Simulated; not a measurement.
# Eu2Lu2Pd2Te6, a composed functional: a self-consistent calculation at fixed positions

Program: an electronic-structure code (development build), plane waves with its own PAW datasets. The cell is a known structure type with other elements put in, at an estimated volume. It was generated, and needn't be a real material.

## Input

Lengths are in Å, energies in eV and positions fractional. Keys for the starting density, mixing and convergence are left out.

```yaml
crystal:
  lattice:
    - [4.324975, 0.0, 0.0]
    - [2.162487, -7.195835, 0.0]
    - [0.0, 0.0, -11.198378]
  atoms:
    - { symbol: Eu, position: [0.75518, 0.48964, 0.75] }
    - { symbol: Eu, position: [0.24482, 0.51036, 0.25] }
    - { symbol: Lu, position: [0.0, 0.0, 0.0] }
    - { symbol: Lu, position: [0.0, 0.0, 0.5] }
    - { symbol: Pd, position: [0.47008, 0.05984, 0.75] }
    - { symbol: Pd, position: [0.52992, 0.94016, 0.25] }
    - { symbol: Te, position: [0.08013, 0.83974, 0.75] }
    - { symbol: Te, position: [0.91987, 0.16026, 0.25] }
    - { symbol: Te, position: [0.35886, 0.28228, 0.93912] }
    - { symbol: Te, position: [0.64114, 0.71772, 0.43912] }
    - { symbol: Te, position: [0.64114, 0.71772, 0.06088] }
    - { symbol: Te, position: [0.35886, 0.28228, 0.56088] }
kpoints:
  mp_grid: { grid: [4, 3, 2], shift: [0.0, 0.0, 0.5] }
magnetization:
  spin_polarized: false
scf:
  occupations: { method: cold, width: 0.0101 }
hamiltonian:
  pseudopotentials: { kind: paw }
  xc: { exchange: r2scan, correlation: pbe }
basis:
  ecutwfc: 500
```

## Result

- Free energy: -102979.8425 eV per cell, -8581.6535 eV per atom (its zero depends on the PAW datasets)
- Energy extrapolated to zero smearing: -102979.8423 eV per cell
- Valence electrons: 216
- k-points at the start of the run: 12 (the crystal's symmetry wasn't imposed)
- Spin: not polarised

Electrons near each atom are the smooth valence density's integral over a sphere (radii in Å: Eu 1.40, Lu 1.40, Pd 1.40, Te 1.40). The spheres may overlap, only waves up to 11 Å⁻¹ are summed, and the values aren't ionic charges.

| Atom | Electrons |
|---|---|
| Eu 1 | 14.54 |
| Eu 2 | 14.54 |
| Lu 3 | 22.73 |
| Lu 4 | 22.73 |
| Pd 5 | 17.38 |
| Pd 6 | 17.38 |
| Te 7 | 14.27 |
| Te 8 | 14.27 |
| Te 9 | 14.23 |
| Te 10 | 14.23 |
| Te 11 | 14.23 |
| Te 12 | 14.23 |

Long-wave Fourier components of the smooth valence density, as its integral over the cell times exp(-iG·r), in electrons:

| h k l | d, Å | Re | Im |
|---|---|---|---|
| 0 1 0 | 7.196 | 50.8 | 0.00 |
| 0 1 1 | 6.054 | 10.5 | 0.00 |
| 0 1 -1 | 6.054 | -10.5 | -0.01 |
| 0 0 2 | 5.599 | -3.47 | 0.00 |
| 0 1 2 | 4.419 | 18.1 | 0.01 |
| 0 1 -2 | 4.419 | 18.1 | 0.00 |
| 1 0 0 | 4.142 | 3.41 | 0.00 |
| 1 1 0 | 4.142 | 3.41 | 0.00 |
| 1 0 1 | 3.885 | 6.41 | 0.00 |
| 1 0 -1 | 3.885 | -6.41 | 0.00 |
| 1 1 1 | 3.885 | -6.41 | 0.00 |
| 1 1 -1 | 3.885 | 6.41 | 0.00 |
| 0 2 0 | 3.598 | 29.4 | 0.00 |
| 0 2 1 | 3.425 | -10.3 | -0.01 |

This state isn't known to be the ground state.
